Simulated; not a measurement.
# Yb2H2Ge2Fe2, PBE: a self-consistent calculation at fixed positions

Program: an electronic-structure code (development build), plane waves with its own PAW datasets. The cell is a known structure type with other elements put in, at an estimated volume. It was generated, and needn't be a real material.

## Input

Lengths are in Å, energies in eV and positions fractional. Keys for the starting density, mixing and convergence are left out.

```yaml
crystal:
  lattice:
    - [3.94947098, 0.0, 0.0]
    - [0.0, 3.94947098, 0.0]
    - [0.0, 0.0, 7.56167314]
  atoms:
    - { symbol: Yb, position: [0.25, 0.25, 0.6709], spin: 1.0 }
    - { symbol: Yb, position: [0.75, 0.75, 0.3291], spin: 1.0 }
    - { symbol: H, position: [0.25, 0.75, 0.5] }
    - { symbol: H, position: [0.75, 0.25, 0.5] }
    - { symbol: Ge, position: [0.25, 0.25, 0.1643] }
    - { symbol: Ge, position: [0.75, 0.75, 0.8357] }
    - { symbol: Fe, position: [0.75, 0.25, 0.0], spin: 4.0 }
    - { symbol: Fe, position: [0.25, 0.75, 0.0], spin: 4.0 }
kpoints:
  mp_grid: { grid: [5, 5, 3], shift: [0.5, 0.5, 0.5] }
magnetization:
  spin_polarized: true
scf:
  occupations: { method: gaussian, width: 0.0132 }
hamiltonian:
  pseudopotentials: { kind: paw }
  xc: pbe
basis:
  ecutwfc: 420
```

## Result

- Free energy: -45176.1923 eV per cell, -5647.0240 eV per atom (its zero depends on the PAW datasets)
- Energy extrapolated to zero smearing: -45176.1916 eV per cell
- Valence electrons: 110
- k-points at the start of the run: 12
- Spin: collinear
- Total spin moment of the cell: about 2.1 μB

Electrons near each atom are the smooth valence density's integral over a sphere (radii in Å: Yb 1.40, H 0.66, Ge 1.40, Fe 1.40). The spheres may overlap, only waves up to 11 Å⁻¹ are summed, and the values aren't ionic charges. The spin moments are the program's own, from other spheres that don't overlap.

| Atom | Electrons | Spin moment, μB |
|---|---|---|
| Yb 1 | 22.05 | 0.14 |
| Yb 2 | 22.05 | 0.14 |
| H 3 | 0.64 | 0.00 |
| H 4 | 0.64 | 0.00 |
| Ge 5 | 13.40 | -0.03 |
| Ge 6 | 13.40 | -0.03 |
| Fe 7 | 16.00 | 0.98 |
| Fe 8 | 16.00 | 0.98 |

Long-wave Fourier components of the smooth valence density, as its integral over the cell times exp(-iG·r), in electrons:

| h k l | d, Å | Re | Im |
|---|---|---|---|
| 0 0 1 | 7.562 | 20.5 | 0.00 |
| 0 0 2 | 3.781 | -3.16 | 0.00 |
| 0 1 1 | 3.501 | 13.3 | 0.00 |
| 0 1 -1 | 3.501 | -13.3 | 0.00 |
| 1 0 1 | 3.501 | 13.3 | 0.00 |
| 1 0 -1 | 3.501 | -13.3 | 0.00 |
| 1 1 0 | 2.793 | -26.6 | 0.00 |
| 1 -1 0 | 2.793 | 26.6 | 0.00 |
| 0 1 2 | 2.731 | -42.1 | 0.00 |
| 0 1 -2 | 2.731 | 42.1 | 0.00 |
| 1 0 2 | 2.731 | -42.1 | 0.00 |
| 1 0 -2 | 2.731 | 42.1 | 0.00 |
| 1 1 1 | 2.620 | 24.9 | 0.00 |
| 1 1 -1 | 2.620 | 24.9 | 0.00 |

This state isn't known to be the ground state.
